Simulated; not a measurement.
# I6C2H2, PBE with spin-orbit coupling: a self-consistent calculation at fixed positions

Program: an electronic-structure code (development build), plane waves with its own PAW datasets. The cell matches entry 5900001 of the Crystallography Open Database, at 0.994 times its volume per atom.

## Input

Lengths are in Å, energies in eV and positions fractional. Keys for the starting density, mixing and convergence are left out.

```yaml
crystal:
  lattice:
    - [3.408398, 5.903515, 0.0]
    - [-3.408398, 5.903515, 0.0]
    - [0.0, 0.0, 7.515442]
  atoms:
    - { symbol: I, position: [0.356, 0.688, 0.0] }
    - { symbol: I, position: [0.312, 0.044, 0.5] }
    - { symbol: I, position: [0.956, 0.356, 0.0] }
    - { symbol: I, position: [0.644, 0.312, 0.5] }
    - { symbol: I, position: [0.688, 0.956, 0.0] }
    - { symbol: I, position: [0.044, 0.644, 0.5] }
    - { symbol: C, position: [0.66667, 0.66666, 0.096] }
    - { symbol: C, position: [0.33334, 0.33333, 0.596] }
    - { symbol: H, position: [0.66667, 0.66666, 0.239] }
    - { symbol: H, position: [0.33334, 0.33333, 0.739] }
kpoints:
  mp_grid: { grid: [3, 3, 3], shift: [0.0, 0.0, 0.5] }
magnetization:
  noncollinear: true
  spin_orbit: true
scf:
  occupations: { method: fermi_dirac }
hamiltonian:
  pseudopotentials: { kind: paw_fr }
  xc: pbe
basis:
  ecutwfc: 420
```

## Result

- Free energy: -45626.1825 eV per cell, -4562.6183 eV per atom (its zero depends on the PAW datasets)
- Energy extrapolated to zero smearing: -45626.1824 eV per cell
- Valence electrons: 112
- k-points at the start of the run: 6
- Spin: spinor wavefunctions, with every site's spin moment under 0.01 μB

Electrons near each atom are the smooth valence density's integral over a sphere (radii in Å: I 1.40, C 1.06, H 0.66). The spheres may overlap, only waves up to 11 Å⁻¹ are summed, and the values aren't ionic charges.

| Atom | Electrons |
|---|---|
| I 1 | 15.09 |
| I 2 | 15.09 |
| I 3 | 15.09 |
| I 4 | 15.09 |
| I 5 | 15.09 |
| I 6 | 15.09 |
| C 7 | 3.90 |
| C 8 | 3.90 |
| H 9 | 0.88 |
| H 10 | 0.88 |

Long-wave Fourier components of the smooth valence density, as its integral over the cell times exp(-iG·r), in electrons:

| h k l | d, Å | Re | Im |
|---|---|---|---|
| 0 1 0 | 5.904 | -5.28 | 0.00 |
| 1 0 0 | 5.904 | -5.28 | 0.00 |
| 1 1 0 | 5.904 | -5.28 | 0.00 |
| 0 1 1 | 4.643 | 4.26 | 15.4 |
| 0 1 -1 | 4.643 | -4.26 | 15.4 |
| 1 0 1 | 4.643 | 4.26 | 15.4 |
| 1 0 -1 | 4.643 | -4.26 | 15.4 |
| 1 1 1 | 4.643 | -4.26 | -15.4 |
| 1 1 -1 | 4.643 | 4.26 | -15.4 |
| 0 0 2 | 3.758 | 71.5 | -5.63 |
| 1 2 0 | 3.408 | -25.2 | 0.00 |
| 1 -1 0 | 3.408 | -25.2 | 0.00 |
| 2 1 0 | 3.408 | -25.2 | 0.00 |
| 0 1 2 | 3.170 | -0.97 | 2.21 |

This state isn't known to be the ground state.
